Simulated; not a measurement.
# Tl4Pb2Hf2S8, a composed functional: a self-consistent calculation at fixed positions

Program: an electronic-structure code (development build), plane waves with its own PAW datasets. The cell is strained, with displaced atoms. It was generated, and needn't be a real material.

## Input

Lengths are in Å, energies in eV and positions fractional. Keys for the starting density, mixing and convergence are left out.

```yaml
crystal:
  lattice:
    - [0.227119, 7.992019, -0.048516]
    - [7.582891, -3.782441, -0.118451]
    - [2.319892, 0.098494, -6.217489]
  atoms:
    - { symbol: Tl, position: [0.648531, 0.527416, 0.751991] }
    - { symbol: Tl, position: [0.121011, 0.524776, 0.709815] }
    - { symbol: Tl, position: [0.363275, 0.515195, 0.220078] }
    - { symbol: Tl, position: [0.892284, 0.519254, 0.278769] }
    - { symbol: Pb, position: [0.622932, 0.997806, 0.741869] }
    - { symbol: Pb, position: [0.391141, 0.01146, 0.256122] }
    - { symbol: Hf, position: [0.106732, 0.98404, 0.720243] }
    - { symbol: Hf, position: [0.9101, 0.008735, 0.245904] }
    - { symbol: S, position: [0.216778, 0.213911, 0.988638] }
    - { symbol: S, position: [0.983444, 0.805248, 0.518953] }
    - { symbol: S, position: [0.826561, 0.815166, 0.02733] }
    - { symbol: S, position: [0.98934, 0.190441, 0.501347] }
    - { symbol: S, position: [0.438172, 0.193227, 0.564726] }
    - { symbol: S, position: [0.220064, 0.780462, 0.967272] }
    - { symbol: S, position: [0.539268, 0.797432, 0.459054] }
    - { symbol: S, position: [0.775984, 0.19423, 0.026199] }
kpoints:
  mp_grid: { grid: [3, 3, 3], shift: [0.0, 0.0, 0.0] }
magnetization:
  spin_polarized: false
scf:
  occupations: { method: fermi_dirac }
  lower_state_search: "off"
hamiltonian:
  pseudopotentials: { kind: paw }
  xc: { exchange: r2scan, correlation: pbe }
basis:
  ecutwfc: 500
```

## Result

- Free energy: -108389.1022 eV per cell, -6774.3189 eV per atom (its zero depends on the PAW datasets)
- Energy extrapolated to zero smearing: -108389.1019 eV per cell
- Valence electrons: 180
- k-points at the start of the run: 14
- Spin: not polarised

Electrons near each atom are the smooth valence density's integral over a sphere (radii in Å: Tl 1.40, Pb 1.40, Hf 1.40, S 1.32). The spheres may overlap, only waves up to 11 Å⁻¹ are summed, and the values aren't ionic charges.

| Atom | Electrons |
|---|---|
| Tl 1 | 11.21 |
| Tl 2 | 11.19 |
| Tl 3 | 11.17 |
| Tl 4 | 11.22 |
| Pb 5 | 11.91 |
| Pb 6 | 11.91 |
| Hf 7 | 24.19 |
| Hf 8 | 24.12 |
| S 9 | 5.40 |
| S 10 | 5.77 |
| S 11 | 5.54 |
| S 12 | 5.54 |
| S 13 | 5.44 |
| S 14 | 5.43 |
| S 15 | 5.41 |
| S 16 | 5.43 |

Long-wave Fourier components of the smooth valence density, as its integral over the cell times exp(-iG·r), in electrons:

| h k l | d, Å | Re | Im |
|---|---|---|---|
| 0 1 0 | 7.155 | 39.9 | 6.50 |
| 1 0 0 | 7.119 | 29.2 | -1.73 |
| 1 -1 0 | 6.832 | 21.1 | -2.20 |
| 0 0 1 | 6.173 | -6.78 | 0.68 |
| 0 1 1 | 5.852 | -6.77 | -1.50 |
| 1 0 1 | 5.181 | 9.08 | -0.08 |
| 1 -1 -1 | 5.012 | -18.8 | 6.01 |
| 1 0 -1 | 4.276 | -14.2 | 2.63 |
| 1 -1 1 | 4.244 | 18.7 | 1.84 |
| 1 1 0 | 4.185 | 17.3 | 2.46 |
| 1 1 1 | 4.151 | 15.1 | 4.62 |
| 1 -2 0 | 4.010 | 16.3 | -1.93 |
| 0 1 -1 | 4.005 | 0.81 | -1.01 |
| 2 -1 0 | 3.991 | 10.9 | -1.44 |

This state isn't known to be the ground state.
